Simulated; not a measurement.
# Co5Th, PBE: a self-consistent calculation at fixed positions

Program: an electronic-structure code (development build), plane waves with its own PAW datasets. The cell matches entry 1524305 of the Crystallography Open Database, at 1.018 times its volume per atom.

## Input

Lengths are in Å, energies in eV and positions fractional. Keys for the starting density, mixing and convergence are left out.

```yaml
crystal:
  lattice:
    - [2.514189, 4.354702, 0.0]
    - [-2.514189, 4.354702, 0.0]
    - [0.0, 0.0, 4.025016]
  atoms:
    - { symbol: Co, position: [0.5, 0.5, 0.5] }
    - { symbol: Co, position: [0.5, 0.0, 0.5] }
    - { symbol: Co, position: [0.0, 0.5, 0.5] }
    - { symbol: Co, position: [0.3333, 0.3334, 0.0] }
    - { symbol: Co, position: [0.6666, 0.6667, 0.0] }
    - { symbol: Th, position: [0.0, 0.0, 0.0] }
kpoints:
  mp_grid: { grid: [4, 4, 5], shift: [0.0, 0.0, 0.0] }
magnetization:
  spin_polarized: false
scf:
  occupations: { method: fermi_dirac, width: 0.0168 }
  lower_state_search: "off"
hamiltonian:
  pseudopotentials: { kind: paw }
  xc: pbe
basis:
  ecutwfc: 420
```

## Result

- Free energy: -38864.6161 eV per cell, -6477.4360 eV per atom (its zero depends on the PAW datasets)
- Energy extrapolated to zero smearing: -38864.6055 eV per cell
- Valence electrons: 97
- k-points at the start of the run: 21
- Spin: not polarised

Electrons near each atom are the smooth valence density's integral over a sphere (radii in Å: Co 1.39, Th 1.40). The spheres may overlap, only waves up to 11 Å⁻¹ are summed, and the values aren't ionic charges.

| Atom | Electrons |
|---|---|
| Co 1 | 16.88 |
| Co 2 | 16.88 |
| Co 3 | 16.88 |
| Co 4 | 16.89 |
| Co 5 | 16.89 |
| Th 6 | 8.60 |

Long-wave Fourier components of the smooth valence density, as its integral over the cell times exp(-iG·r), in electrons:

| h k l | d, Å | Re | Im |
|---|---|---|---|
| 0 1 0 | 4.355 | -22.4 | 0.00 |
| 1 0 0 | 4.355 | -22.4 | 0.00 |
| 1 1 0 | 4.355 | -22.4 | 0.00 |
| 0 0 1 | 4.025 | -8.00 | 0.00 |
| 0 1 1 | 2.956 | 3.69 | 0.00 |
| 0 1 -1 | 2.956 | 3.69 | 0.00 |
| 1 0 1 | 2.956 | 3.69 | 0.00 |
| 1 0 -1 | 2.956 | 3.69 | 0.00 |
| 1 1 1 | 2.956 | 3.70 | 0.00 |
| 1 1 -1 | 2.956 | 3.70 | 0.00 |
| 1 -1 0 | 2.514 | 13.7 | 0.01 |
| 1 2 0 | 2.514 | 13.7 | -0.01 |
| 2 1 0 | 2.514 | 13.7 | 0.01 |
| 0 2 0 | 2.177 | 21.9 | 0.01 |

This state isn't known to be the ground state.
